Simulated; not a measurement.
# V2Ca6N6, a composed functional +U: a self-consistent calculation at fixed positions

Program: an electronic-structure code (development build), plane waves with its own PAW datasets. The cell is strained, with displaced atoms. It was generated, and needn't be a real material.

## Input

Lengths are in Å, energies in eV and positions fractional. Keys for the starting density, mixing and convergence are left out.

```yaml
crystal:
  lattice:
    - [6.823018, 0.06628, -0.084041]
    - [0.049969, 5.13666, 0.003882]
    - [1.234006, 0.017843, 6.630982]
  atoms:
    - { symbol: V, position: [0.790243, 0.245268, 0.305071] }
    - { symbol: V, position: [0.191053, 0.761763, 0.706744] }
    - { symbol: Ca, position: [0.401602, 0.214706, 0.906805] }
    - { symbol: Ca, position: [0.589872, 0.763103, 0.090717] }
    - { symbol: Ca, position: [0.921492, 0.248689, 0.843221] }
    - { symbol: Ca, position: [0.122813, 0.747254, 0.158474] }
    - { symbol: Ca, position: [0.341159, 0.24346, 0.398158] }
    - { symbol: Ca, position: [0.683585, 0.764629, 0.607482] }
    - { symbol: "N", position: [0.622192, 0.255905, 0.102945] }
    - { symbol: "N", position: [0.39127, 0.756002, 0.861323] }
    - { symbol: "N", position: [0.327496, 0.73309, 0.416965] }
    - { symbol: "N", position: [0.694546, 0.290026, 0.561501] }
    - { symbol: "N", position: [0.932422, 0.775577, 0.804108] }
    - { symbol: "N", position: [0.05886, 0.245024, 0.185134] }
kpoints:
  mp_grid: { grid: [3, 4, 3], shift: [0.5, 0.5, 0.0] }
magnetization:
  spin_polarized: false
scf:
  occupations: { method: fermi_dirac }
  lower_state_search: "off"
hamiltonian:
  pseudopotentials: { kind: paw }
  xc:
    exchange: { pbe: { weight: 1.0, kappa: 0.816, mu: 0.1202 } }
    correlation: pbesol
  hubbard:
    projectors: all-electron-ortho-atomic
    sites: [{ species: V, l: d, u_eff: 4.22 }]
basis:
  ecutwfc: 420
```

## Result

- Free energy: -18800.5504 eV per cell, -1342.8965 eV per atom (its zero depends on the PAW datasets)
- Energy extrapolated to zero smearing: -18800.5502 eV per cell
- Valence electrons: 116
- k-points at the start of the run: 18
- Spin: not polarised

Electrons near each atom are the smooth valence density's integral over a sphere (radii in Å: V 1.40, Ca 1.40, N 1.02). The spheres may overlap, only waves up to 11 Å⁻¹ are summed, and the values aren't ionic charges.

| Atom | Electrons |
|---|---|
| V 1 | 13.18 |
| V 2 | 13.05 |
| Ca 3 | 8.70 |
| Ca 4 | 8.65 |
| Ca 5 | 8.56 |
| Ca 6 | 8.57 |
| Ca 7 | 8.53 |
| Ca 8 | 8.60 |
| N 9 | 4.86 |
| N 10 | 4.91 |
| N 11 | 4.69 |
| N 12 | 4.84 |
| N 13 | 4.87 |
| N 14 | 4.76 |

Eigenvalues of the Hubbard occupation matrices (for one spin):

- V 1 3d: 0.13 0.22 0.36 0.36 0.75
- V 2 3d: 0.14 0.21 0.35 0.36 0.76

Long-wave Fourier components of the smooth valence density, as its integral over the cell times exp(-iG·r), in electrons:

| h k l | d, Å | Re | Im |
|---|---|---|---|
| 1 0 0 | 6.722 | -3.76 | -0.41 |
| 0 0 1 | 6.646 | 4.90 | 0.81 |
| 1 0 1 | 5.190 | 6.90 | 0.46 |
| 0 1 0 | 5.136 | 3.74 | 0.19 |
| 1 0 -1 | 4.368 | -4.00 | -4.45 |
| 1 1 0 | 4.119 | 16.6 | -1.51 |
| 0 1 1 | 4.067 | -15.7 | 2.04 |
| 0 1 -1 | 4.060 | 20.4 | -1.78 |
| 1 -1 0 | 4.045 | -17.5 | -0.70 |
| 1 1 1 | 3.680 | -4.87 | -3.68 |
| 1 -1 1 | 3.622 | 4.76 | 3.73 |
| 2 0 0 | 3.361 | -11.6 | -0.52 |
| 1 1 -1 | 3.345 | -1.60 | 0.64 |
| 0 0 2 | 3.323 | -11.8 | 1.49 |

This state isn't known to be the ground state.
